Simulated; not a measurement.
# K3Se6Ge2, r2SCAN: a self-consistent calculation at fixed positions

Program: an electronic-structure code (development build), plane waves with its own PAW datasets. The cell is a crystal's, with a point defect. It was generated, and needn't be a real material.

## Input

Lengths are in Å, energies in eV and positions fractional. Keys for the starting density, mixing and convergence are left out.

```yaml
crystal:
  lattice:
    - [0.121254, 7.225468, 0.101154]
    - [6.65447, -3.494718, -0.174805]
    - [-1.049816, 3.473818, -7.913027]
  atoms:
    - { symbol: K, position: [0.801197, 0.442137, 0.830361] }
    - { symbol: Se, position: [0.110874, 0.810382, 0.615392] }
    - { symbol: Se, position: [0.876868, 0.203914, 0.395507] }
    - { symbol: Ge, position: [0.114321, 0.069155, 0.819739] }
    - { symbol: Ge, position: [0.842723, 0.922497, 0.194607] }
    - { symbol: Se, position: [0.257253, 0.992198, 0.000623] }
    - { symbol: Se, position: [0.713393, 0.010798, 0.001258] }
    - { symbol: K, position: [0.566253, 0.786198, 0.641606] }
    - { symbol: K, position: [0.443495, 0.194375, 0.343779] }
    - { symbol: Se, position: [0.280094, 0.357521, 0.760727] }
    - { symbol: Se, position: [0.694696, 0.632247, 0.23257] }
kpoints:
  mp_grid: { grid: [3, 3, 3], shift: [0.5, 0.0, 0.0] }
magnetization:
  spin_polarized: false
scf:
  occupations: { method: fermi_dirac }
  lower_state_search: "off"
hamiltonian:
  pseudopotentials: { kind: paw }
  xc: r2scan
basis:
  ecutwfc: 500
```

## Result

- Free energy: -46108.7122 eV per cell, -4191.7011 eV per atom (its zero depends on the PAW datasets)
- Energy extrapolated to zero smearing: -46108.5926 eV per cell
- Valence electrons: 151
- k-points at the start of the run: 14
- Spin: not polarised

Electrons near each atom are the smooth valence density's integral over a sphere (radii in Å: K 1.40, Se 1.40, Ge 1.40). The spheres may overlap, only waves up to 11 Å⁻¹ are summed, and the values aren't ionic charges.

| Atom | Electrons |
|---|---|
| K 1 | 7.81 |
| Se 2 | 15.07 |
| Se 3 | 14.96 |
| Ge 4 | 13.43 |
| Ge 5 | 13.36 |
| Se 6 | 14.96 |
| Se 7 | 15.00 |
| K 8 | 7.82 |
| K 9 | 7.82 |
| Se 10 | 15.34 |
| Se 11 | 15.39 |

Long-wave Fourier components of the smooth valence density, as its integral over the cell times exp(-iG·r), in electrons:

| h k l | d, Å | Re | Im |
|---|---|---|---|
| 0 0 1 | 7.980 | 13.9 | 6.72 |
| 0 1 0 | 6.666 | 39.6 | -3.16 |
| 1 0 0 | 6.146 | 14.7 | 9.45 |
| 1 -1 1 | 5.897 | 17.7 | -4.98 |
| 1 0 1 | 5.799 | 40.6 | 9.83 |
| 1 -1 0 | 5.776 | 28.5 | -3.54 |
| 0 1 -1 | 5.445 | 16.4 | 4.12 |
| 0 1 1 | 4.840 | 26.7 | -5.91 |
| 1 0 -1 | 4.279 | -48.1 | -5.23 |
| 1 -1 2 | 4.119 | -45.6 | -3.94 |
| 1 -1 -1 | 3.997 | 3.52 | -1.20 |
| 0 0 2 | 3.990 | -17.2 | 4.56 |
| 1 0 2 | 3.940 | -2.56 | 0.55 |
| 1 1 0 | 3.835 | 3.98 | -7.15 |

This state isn't known to be the ground state.
